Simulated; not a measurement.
# Ag8Nd4, PBE: a self-consistent calculation at fixed positions

Program: an electronic-structure code (development build), plane waves with its own PAW datasets. The cell is a known structure type with other elements put in, at an estimated volume. It was generated, and needn't be a real material.

## Input

Lengths are in Å, energies in eV and positions fractional. Keys for the starting density, mixing and convergence are left out.

```yaml
crystal:
  lattice:
    - [0.0, 7.58073964, 0.0]
    - [4.72602439, 0.0, 0.0]
    - [-4.72602339, 0.0, 7.99768838]
  atoms:
    - { symbol: Ag, position: [0.0506, 0.1659, 0.1659], spin: 0.0 }
    - { symbol: Ag, position: [0.5506, 0.1659, 0.6659], spin: 0.0 }
    - { symbol: Ag, position: [0.4494, 0.1659, 0.1659], spin: 0.0 }
    - { symbol: Ag, position: [0.9494, 0.1659, 0.6659], spin: 0.0 }
    - { symbol: Ag, position: [0.4494, 0.8341, 0.3341], spin: 0.0 }
    - { symbol: Ag, position: [0.9494, 0.8341, 0.8341], spin: 0.0 }
    - { symbol: Ag, position: [0.0506, 0.8341, 0.3341], spin: 0.0 }
    - { symbol: Ag, position: [0.5506, 0.8341, 0.8341], spin: 0.0 }
    - { symbol: Nd, position: [0.25, 0.5383, 0.5383], spin: 3.0 }
    - { symbol: Nd, position: [0.75, 0.5383, 0.0383], spin: 3.0 }
    - { symbol: Nd, position: [0.25, 0.4617, 0.9617], spin: 3.0 }
    - { symbol: Nd, position: [0.75, 0.4617, 0.4617], spin: 3.0 }
kpoints:
  mp_grid: { grid: [3, 5, 3], shift: [0.0, 0.0, 0.0] }
magnetization:
  spin_polarized: true
scf:
  occupations: { method: cold, width: 0.1898 }
hamiltonian:
  pseudopotentials: { kind: paw }
  xc: pbe
basis:
  ecutwfc: 420
```

## Result

- Free energy: -90051.5464 eV per cell, -7504.2955 eV per atom (its zero depends on the PAW datasets)
- Energy extrapolated to zero smearing: -90051.5456 eV per cell
- Valence electrons: 208
- k-points at the start of the run: 23 (the crystal's symmetry wasn't imposed)
- Spin: collinear

Electrons near each atom are the smooth valence density's integral over a sphere (radii in Å: Ag 1.40, Nd 1.40). The spheres may overlap, only waves up to 11 Å⁻¹ are summed, and the values aren't ionic charges. The spin moments are the program's own, from other spheres that don't overlap.

| Atom | Electrons | Spin moment, μB |
|---|---|---|
| Ag 1 | 18.15 | 0.01 |
| Ag 2 | 18.15 | 0.01 |
| Ag 3 | 18.15 | 0.01 |
| Ag 4 | 18.15 | 0.01 |
| Ag 5 | 18.15 | 0.01 |
| Ag 6 | 18.15 | 0.01 |
| Ag 7 | 18.15 | 0.01 |
| Ag 8 | 18.15 | 0.01 |
| Nd 9 | 11.50 | 3.48 |
| Nd 10 | 11.50 | 3.48 |
| Nd 11 | 11.50 | 3.48 |
| Nd 12 | 11.50 | 3.48 |

Long-wave Fourier components of the smooth valence density, as its integral over the cell times exp(-iG·r), in electrons:

| h k l | d, Å | Re | Im |
|---|---|---|---|
| 1 0 1 | 5.502 | -25.8 | 0.00 |
| 1 0 -1 | 5.502 | 25.8 | 0.00 |
| 0 1 0 | 4.069 | 26.2 | 0.00 |
| 0 1 -2 | 4.069 | 26.2 | 0.00 |
| 0 0 2 | 3.999 | -27.6 | 0.00 |
| 2 0 0 | 3.790 | 60.3 | 0.00 |
| 1 1 1 | 2.832 | -37.5 | 0.01 |
| 1 -1 -1 | 2.832 | 37.5 | -0.01 |
| 1 1 -3 | 2.832 | 37.5 | 0.01 |
| 1 -1 3 | 2.832 | -37.5 | -0.01 |
| 2 1 0 | 2.773 | 61.7 | 0.00 |
| 2 -1 0 | 2.773 | 61.7 | 0.00 |
| 2 1 -2 | 2.773 | 61.7 | 0.00 |
| 2 -1 2 | 2.773 | 61.7 | 0.00 |

This state isn't known to be the ground state. An open f shell has many self-consistent states, and a run often ends in a higher one.
